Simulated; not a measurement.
# Ru4Gd2, PBE: a self-consistent calculation at fixed positions

Program: an electronic-structure code (development build), plane waves with its own PAW datasets. The cell is a known structure type with other elements put in, then strained and with its atoms displaced. It was generated, and needn't be a real material.

## Input

Lengths are in Å, energies in eV and positions fractional. Keys for the starting density, mixing and convergence are left out.

```yaml
crystal:
  lattice:
    - [0.074656, 3.894142, 3.987115]
    - [3.934384, 0.114334, 3.947436]
    - [3.96509, 3.88517, 0.083628]
  atoms:
    - { symbol: Ru, position: [0.618317, 0.621077, 0.638154] }
    - { symbol: Ru, position: [0.138052, 0.612327, 0.622244] }
    - { symbol: Ru, position: [0.619695, 0.636209, 0.121804] }
    - { symbol: Ru, position: [0.623515, 0.126722, 0.62604] }
    - { symbol: Gd, position: [0.008156, 0.995315, 0.995028] }
    - { symbol: Gd, position: [0.253954, 0.242683, 0.247067] }
kpoints:
  mp_grid: { grid: [4, 4, 4], shift: [0.5, 0.0, 0.0] }
magnetization:
  spin_polarized: false
scf:
  occupations: { method: fermi_dirac }
  lower_state_search: "off"
hamiltonian:
  pseudopotentials: { kind: paw }
  xc: pbe
basis:
  ecutwfc: 420
```

## Result

- Free energy: -42166.0597 eV per cell, -7027.6766 eV per atom (its zero depends on the PAW datasets)
- Energy extrapolated to zero smearing: -42165.2250 eV per cell
- Valence electrons: 100
- k-points at the start of the run: 32
- Spin: not polarised

Electrons near each atom are the smooth valence density's integral over a sphere (radii in Å: Ru 1.40, Gd 1.40). The spheres may overlap, only waves up to 11 Å⁻¹ are summed, and the values aren't ionic charges.

| Atom | Electrons |
|---|---|
| Ru 1 | 15.02 |
| Ru 2 | 15.05 |
| Ru 3 | 15.04 |
| Ru 4 | 15.05 |
| Gd 5 | 15.88 |
| Gd 6 | 15.88 |

Long-wave Fourier components of the smooth valence density, as its integral over the cell times exp(-iG·r), in electrons:

| h k l | d, Å | Re | Im |
|---|---|---|---|
| 1 1 1 | 4.596 | -4.64 | -4.07 |
| 1 0 0 | 4.480 | -5.98 | 1.93 |
| 0 0 1 | 4.467 | -3.01 | 5.34 |
| 0 1 0 | 4.418 | -3.82 | 4.07 |
| 1 1 0 | 3.924 | 0.40 | -0.53 |
| 0 1 1 | 3.911 | 1.26 | -0.01 |
| 1 0 1 | 3.830 | -0.31 | -0.21 |
| 2 1 1 | 2.785 | 19.5 | 0.28 |
| 1 2 1 | 2.785 | 19.4 | 1.38 |
| 1 1 2 | 2.774 | 19.5 | 1.98 |
| 1 0 -1 | 2.756 | 19.3 | 0.80 |
| 1 -1 0 | 2.700 | 19.0 | 0.84 |
| 0 1 -1 | 2.699 | 18.9 | 2.54 |
| 2 2 1 | 2.394 | 20.1 | -18.6 |

This state isn't known to be the ground state.
